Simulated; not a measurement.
# O8Hg2S2, r2SCAN: a self-consistent calculation at fixed positions

Program: an electronic-structure code (development build), plane waves with its own PAW datasets. The cell matches entry 8104226 of the Crystallography Open Database, at 1.013 times its volume per atom.

## Input

Lengths are in Å, energies in eV and positions fractional. Keys for the starting density, mixing and convergence are left out.

```yaml
crystal:
  lattice:
    - [4.805406, 0.0, 0.0]
    - [0.0, 4.841559, 0.0]
    - [0.0, 0.0, 6.609065]
  atoms:
    - { symbol: O, position: [0.7, 0.062, 0.0] }
    - { symbol: O, position: [0.3, 0.562, 0.5] }
    - { symbol: O, position: [0.363, 0.682, 0.0] }
    - { symbol: O, position: [0.637, 0.182, 0.5] }
    - { symbol: O, position: [0.812, 0.655, 0.19] }
    - { symbol: O, position: [0.812, 0.655, 0.81] }
    - { symbol: O, position: [0.188, 0.155, 0.69] }
    - { symbol: O, position: [0.188, 0.155, 0.31] }
    - { symbol: Hg, position: [0.172, 0.25, 0.0] }
    - { symbol: Hg, position: [0.828, 0.75, 0.5] }
    - { symbol: S, position: [0.674, 0.75, 0.0] }
    - { symbol: S, position: [0.326, 0.25, 0.5] }
kpoints:
  mp_grid: { grid: [4, 4, 3], shift: [0.5, 0.5, 0.5] }
magnetization:
  spin_polarized: false
scf:
  occupations: { method: fermi_dirac }
  lower_state_search: "off"
hamiltonian:
  pseudopotentials: { kind: paw }
  xc: r2scan
basis:
  ecutwfc: 500
```

## Result

- Free energy: -34007.7148 eV per cell, -2833.9762 eV per atom (its zero depends on the PAW datasets)
- Energy extrapolated to zero smearing: -34007.7148 eV per cell
- Valence electrons: 100
- k-points at the start of the run: 8
- Spin: not polarised

Electrons near each atom are the smooth valence density's integral over a sphere (radii in Å: O 0.95, Hg 1.40, S 1.32). The spheres may overlap, only waves up to 11 Å⁻¹ are summed, and the values aren't ionic charges.

| Atom | Electrons |
|---|---|
| O 1 | 5.90 |
| O 2 | 5.90 |
| O 3 | 5.87 |
| O 4 | 5.87 |
| O 5 | 5.96 |
| O 6 | 5.96 |
| O 7 | 5.96 |
| O 8 | 5.96 |
| Hg 9 | 18.46 |
| Hg 10 | 18.46 |
| S 11 | 9.56 |
| S 12 | 9.56 |

Long-wave Fourier components of the smooth valence density, as its integral over the cell times exp(-iG·r), in electrons:

| h k l | d, Å | Re | Im |
|---|---|---|---|
| 1 0 0 | 4.805 | 9.42 | 0.00 |
| 0 1 1 | 3.906 | 1.07 | -11.6 |
| 0 1 -1 | 3.906 | 1.07 | -11.6 |
| 1 0 1 | 3.887 | 0.00 | -11.5 |
| 1 0 -1 | 3.887 | 0.00 | -11.5 |
| 1 1 0 | 3.411 | -33.3 | 1.58 |
| 1 -1 0 | 3.411 | 33.3 | 1.58 |
| 0 0 2 | 3.304 | 36.9 | 0.00 |
| 1 1 1 | 3.031 | -1.60 | -16.1 |
| 1 1 -1 | 3.031 | -1.60 | -16.1 |
| 1 -1 1 | 3.031 | -1.60 | 16.1 |
| 1 -1 -1 | 3.031 | -1.60 | 16.1 |
| 1 0 2 | 2.723 | -3.53 | 0.00 |
| 1 0 -2 | 2.723 | -3.53 | 0.00 |

This state isn't known to be the ground state.
